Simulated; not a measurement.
# Rh12Ti12As12, RPBE: a self-consistent calculation at fixed positions

Program: an electronic-structure code (development build), plane waves with its own PAW datasets. The cell is a slab in vacuum. It was generated, and needn't be a real material.

## Input

Lengths are in Å, energies in eV and positions fractional. Keys for the starting density, mixing and convergence are left out.

```yaml
crystal:
  lattice:
    - [7.333553, 0.0, 0.0]
    - [0.012632, -3.788258, 0.0]
    - [0.0, 0.0, 35.34673131]
  atoms:
    - { symbol: Rh, position: [0.059571, 0.258182, 0.37064073] }
    - { symbol: Rh, position: [0.060995, 0.20977, 0.54807725] }
    - { symbol: Rh, position: [0.082704, 0.23376, 0.72803284] }
    - { symbol: Rh, position: [0.561775, 0.69408, 0.33002686] }
    - { symbol: Rh, position: [0.557961, 0.736001, 0.5130739] }
    - { symbol: Rh, position: [0.583752, 0.718254, 0.69156211] }
    - { symbol: Rh, position: [0.430118, 0.176384, 0.27427605] }
    - { symbol: Rh, position: [0.45692, 0.211056, 0.45646919] }
    - { symbol: Rh, position: [0.443576, 0.236003, 0.6463638] }
    - { symbol: Rh, position: [0.947506, 0.78979, 0.24047485] }
    - { symbol: Rh, position: [0.939757, 0.73861, 0.41999923] }
    - { symbol: Rh, position: [0.962084, 0.721417, 0.59775373] }
    - { symbol: Ti, position: [0.710514, 0.320171, 0.38926776] }
    - { symbol: Ti, position: [0.682477, 0.247733, 0.56922258] }
    - { symbol: Ti, position: [0.720441, 0.285304, 0.74777671] }
    - { symbol: Ti, position: [0.155215, 0.767462, 0.31493801] }
    - { symbol: Ti, position: [0.187015, 0.822529, 0.49126002] }
    - { symbol: Ti, position: [0.215348, 0.770548, 0.66952874] }
    - { symbol: Ti, position: [0.829246, 0.231343, 0.30827037] }
    - { symbol: Ti, position: [0.843212, 0.255886, 0.48067107] }
    - { symbol: Ti, position: [0.843283, 0.285083, 0.66243221] }
    - { symbol: Ti, position: [0.346157, 0.750445, 0.40712155] }
    - { symbol: Ti, position: [0.319673, 0.742228, 0.5739156] }
    - { symbol: Ti, position: [0.336733, 0.739621, 0.75952515] }
    - { symbol: As, position: [0.118321, 0.287981, 0.26171248] }
    - { symbol: As, position: [0.114809, 0.228004, 0.44083588] }
    - { symbol: As, position: [0.120953, 0.214216, 0.62163298] }
    - { symbol: As, position: [0.631627, 0.787998, 0.26181486] }
    - { symbol: As, position: [0.634403, 0.686903, 0.44399325] }
    - { symbol: As, position: [0.635745, 0.74452, 0.61846164] }
    - { symbol: As, position: [0.377299, 0.238834, 0.34945584] }
    - { symbol: As, position: [0.367739, 0.205835, 0.52979302] }
    - { symbol: As, position: [0.383128, 0.212246, 0.706243] }
    - { symbol: As, position: [0.859106, 0.758682, 0.35512996] }
    - { symbol: As, position: [0.894169, 0.707554, 0.53211432] }
    - { symbol: As, position: [0.871154, 0.810929, 0.70614916] }
kpoints:
  mp_grid: { grid: [3, 5, 1], shift: [0.5, 0.0, 0.0] }
magnetization:
  spin_polarized: false
scf:
  occupations: { method: fermi_dirac }
  lower_state_search: "off"
hamiltonian:
  pseudopotentials: { kind: paw }
  xc: rpbe
efield:
  axis: 3
  dipole_correction: true
basis:
  ecutwfc: 420
```

## Result

- Free energy: -165332.1686 eV per cell, -4592.5602 eV per atom (its zero depends on the PAW datasets)
- Energy extrapolated to zero smearing: -165331.7297 eV per cell
- Valence electrons: 528
- k-points at the start of the run: 8
- Spin: not polarised

Electrons near each atom are the smooth valence density's integral over a sphere (radii in Å: Rh 1.40, Ti 1.40, As 1.40). The spheres may overlap, only waves up to 11 Å⁻¹ are summed, and the values aren't ionic charges.

| Atom | Electrons |
|---|---|
| Rh 1 | 16.70 |
| Rh 2 | 16.90 |
| Rh 3 | 16.45 |
| Rh 4 | 16.68 |
| Rh 5 | 16.62 |
| Rh 6 | 16.83 |
| Rh 7 | 16.55 |
| Rh 8 | 16.70 |
| Rh 9 | 16.81 |
| Rh 10 | 16.27 |
| Rh 11 | 16.83 |
| Rh 12 | 16.76 |
| Ti 13 | 11.27 |
| Ti 14 | 10.93 |
| Ti 15 | 10.68 |
| Ti 16 | 10.91 |
| Ti 17 | 11.18 |
| Ti 18 | 11.10 |
| Ti 19 | 11.01 |
| Ti 20 | 11.05 |
| Ti 21 | 11.11 |
| Ti 22 | 10.92 |
| Ti 23 | 11.03 |
| Ti 24 | 10.57 |
| As 25 | 14.49 |
| As 26 | 14.76 |
| As 27 | 14.69 |
| As 28 | 14.56 |
| As 29 | 14.92 |
| As 30 | 14.46 |
| As 31 | 14.55 |
| As 32 | 14.92 |
| As 33 | 15.06 |
| As 34 | 15.06 |
| As 35 | 14.87 |
| As 36 | 14.88 |

Long-wave Fourier components of the smooth valence density, as its integral over the cell times exp(-iG·r), in electrons:

| h k l | d, Å | Re | Im |
|---|---|---|---|
| 0 0 1 | 35.347 | -310 | -4.16 |
| 0 0 2 | 17.673 | -35.1 | -1.99 |
| 0 0 3 | 11.782 | 94.7 | 2.21 |
| 0 0 4 | 8.837 | 36.8 | 8.65 |
| 1 0 0 | 7.333 | 7.56 | 2.43 |
| 1 0 1 | 7.181 | 4.82 | -12.4 |
| 1 0 -1 | 7.181 | -13.3 | 9.35 |
| 0 0 5 | 7.069 | -54.2 | -4.60 |
| 1 0 2 | 6.774 | -0.73 | -1.65 |
| 1 0 -2 | 6.774 | 7.89 | -0.85 |
| 1 0 3 | 6.226 | -5.71 | 13.3 |
| 1 0 -3 | 6.226 | -6.24 | -3.59 |
| 0 0 6 | 5.891 | -28.3 | -18.0 |
| 1 0 4 | 5.643 | -14.5 | -10.1 |

This state isn't known to be the ground state.
